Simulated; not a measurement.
# O3Sn2K2, r2SCAN: a self-consistent calculation at fixed positions

Program: an electronic-structure code (development build), plane waves with its own PAW datasets. The cell is a slab in vacuum. It was generated, and needn't be a real material.

## Input

Lengths are in Å, energies in eV and positions fractional. Keys for the starting density, mixing and convergence are left out.

```yaml
crystal:
  lattice:
    - [5.874513, 0.0, 0.0]
    - [2.85208, 5.128857, 0.0]
    - [0.0, 0.0, 20.83754761]
  atoms:
    - { symbol: O, position: [0.093081, 0.618673, 0.46829082] }
    - { symbol: O, position: [0.264608, 0.285594, 0.59208252] }
    - { symbol: O, position: [0.598054, 0.122393, 0.47418492] }
    - { symbol: Sn, position: [0.420082, 0.426205, 0.52975744] }
    - { symbol: Sn, position: [0.836388, 0.80209, 0.40791749] }
    - { symbol: K, position: [0.117696, 0.118876, 0.46687484] }
    - { symbol: K, position: [0.778701, 0.779633, 0.59076684] }
kpoints:
  mp_grid: { grid: [4, 4, 1], shift: [0.0, 0.5, 0.0] }
magnetization:
  spin_polarized: false
scf:
  occupations: { method: fermi_dirac }
  lower_state_search: "off"
hamiltonian:
  pseudopotentials: { kind: paw }
  xc: r2scan
efield:
  axis: 3
  dipole_correction: true
  amplitude: -0.082
basis:
  ecutwfc: 500
```

## Result

- Free energy: -16868.1915 eV per cell, -2409.7416 eV per atom (its zero depends on the PAW datasets)
- Energy extrapolated to zero smearing: -16868.1848 eV per cell
- Valence electrons: 64
- k-points at the start of the run: 8
- Spin: not polarised

Electrons near each atom are the smooth valence density's integral over a sphere (radii in Å: O 0.95, Sn 1.40, K 1.40). The spheres may overlap, only waves up to 11 Å⁻¹ are summed, and the values aren't ionic charges.

| Atom | Electrons |
|---|---|
| O 1 | 5.77 |
| O 2 | 5.58 |
| O 3 | 5.69 |
| Sn 4 | 12.60 |
| Sn 5 | 12.46 |
| K 6 | 7.83 |
| K 7 | 7.80 |

Long-wave Fourier components of the smooth valence density, as its integral over the cell times exp(-iG·r), in electrons:

| h k l | d, Å | Re | Im |
|---|---|---|---|
| 0 0 1 | 20.837 | -58.0 | -0.82 |
| 0 0 2 | 10.419 | 42.3 | 1.60 |
| 0 0 3 | 6.946 | -22.6 | -2.44 |
| 0 0 4 | 5.209 | 5.36 | 3.54 |
| 1 0 0 | 5.134 | 1.75 | 0.78 |
| 0 1 0 | 5.129 | -1.43 | 1.98 |
| 1 1 0 | 5.061 | -14.6 | 25.8 |
| 1 0 1 | 4.985 | 3.97 | -5.05 |
| 1 0 -1 | 4.985 | -5.45 | 6.46 |
| 0 1 1 | 4.980 | 7.16 | -4.95 |
| 0 1 -1 | 4.980 | -3.38 | 4.46 |
| 1 1 1 | 4.918 | 12.7 | -24.4 |
| 1 1 -1 | 4.918 | 10.2 | -22.3 |
| 1 0 2 | 4.605 | -9.36 | 5.70 |

This state isn't known to be the ground state.
